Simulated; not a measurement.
# CsRbO6N2, PBE: a self-consistent calculation at fixed positions

Program: an electronic-structure code (development build), plane waves with its own PAW datasets. The cell is a crystal's, with a point defect. It was generated, and needn't be a real material.

## Input

Lengths are in Å, energies in eV and positions fractional. Keys for the starting density, mixing and convergence are left out.

```yaml
crystal:
  lattice:
    - [5.802854, 0.04383, -0.17772]
    - [0.040071, 5.442746, -0.033889]
    - [-0.150468, -0.031384, 4.757331]
  atoms:
    - { symbol: Cs, position: [0.991154, 0.509623, 0.571202] }
    - { symbol: Rb, position: [0.509085, 0.994118, 0.394231] }
    - { symbol: O, position: [0.012767, 0.00511, 0.26316] }
    - { symbol: O, position: [0.505589, 0.515871, 0.754914] }
    - { symbol: O, position: [0.187251, 0.986668, 0.881377] }
    - { symbol: O, position: [0.835895, 0.989921, 0.883332] }
    - { symbol: O, position: [0.689113, 0.472943, 0.124886] }
    - { symbol: O, position: [0.306669, 0.50336, 0.126185] }
    - { symbol: "N", position: [0.004772, 0.991565, 0.018697] }
    - { symbol: "N", position: [0.498574, 0.4925, 0.977879] }
kpoints:
  mp_grid: { grid: [3, 4, 4], shift: [0.5, 0.0, 0.0] }
magnetization:
  spin_polarized: false
scf:
  occupations: { method: fermi_dirac }
  lower_state_search: "off"
hamiltonian:
  pseudopotentials: { kind: paw }
  xc: pbe
basis:
  ecutwfc: 420
```

## Result

- Free energy: -13102.9880 eV per cell, -1310.2988 eV per atom (its zero depends on the PAW datasets)
- Energy extrapolated to zero smearing: -13102.9880 eV per cell
- Valence electrons: 64
- k-points at the start of the run: 26
- Spin: not polarised

Electrons near each atom are the smooth valence density's integral over a sphere (radii in Å: Cs 1.40, Rb 1.40, O 0.95, N 1.02). The spheres may overlap, only waves up to 11 Å⁻¹ are summed, and the values aren't ionic charges.

| Atom | Electrons |
|---|---|
| Cs 1 | 6.74 |
| Rb 2 | 7.46 |
| O 3 | 6.22 |
| O 4 | 6.45 |
| O 5 | 5.96 |
| O 6 | 6.29 |
| O 7 | 5.98 |
| O 8 | 5.80 |
| N 9 | 7.53 |
| N 10 | 7.19 |

Long-wave Fourier components of the smooth valence density, as its integral over the cell times exp(-iG·r), in electrons:

| h k l | d, Å | Re | Im |
|---|---|---|---|
| 1 0 0 | 5.794 | 0.51 | -0.15 |
| 0 1 0 | 5.442 | 0.67 | 1.01 |
| 0 0 1 | 4.750 | 12.9 | -1.84 |
| 1 1 0 | 3.995 | 16.2 | -0.47 |
| 1 -1 0 | 3.939 | 14.2 | -1.22 |
| 1 0 -1 | 3.791 | 0.70 | -0.91 |
| 0 1 -1 | 3.600 | 1.13 | 1.64 |
| 1 0 1 | 3.567 | 0.24 | -0.85 |
| 0 1 1 | 3.557 | -2.16 | -2.22 |
| 1 1 -1 | 3.139 | 17.5 | -0.82 |
| 1 -1 -1 | 3.083 | 16.1 | -3.09 |
| 1 -1 1 | 2.983 | 16.0 | 1.35 |
| 1 1 1 | 2.983 | 17.5 | 1.64 |
| 2 0 0 | 2.897 | 9.06 | -0.68 |

This state isn't known to be the ground state.
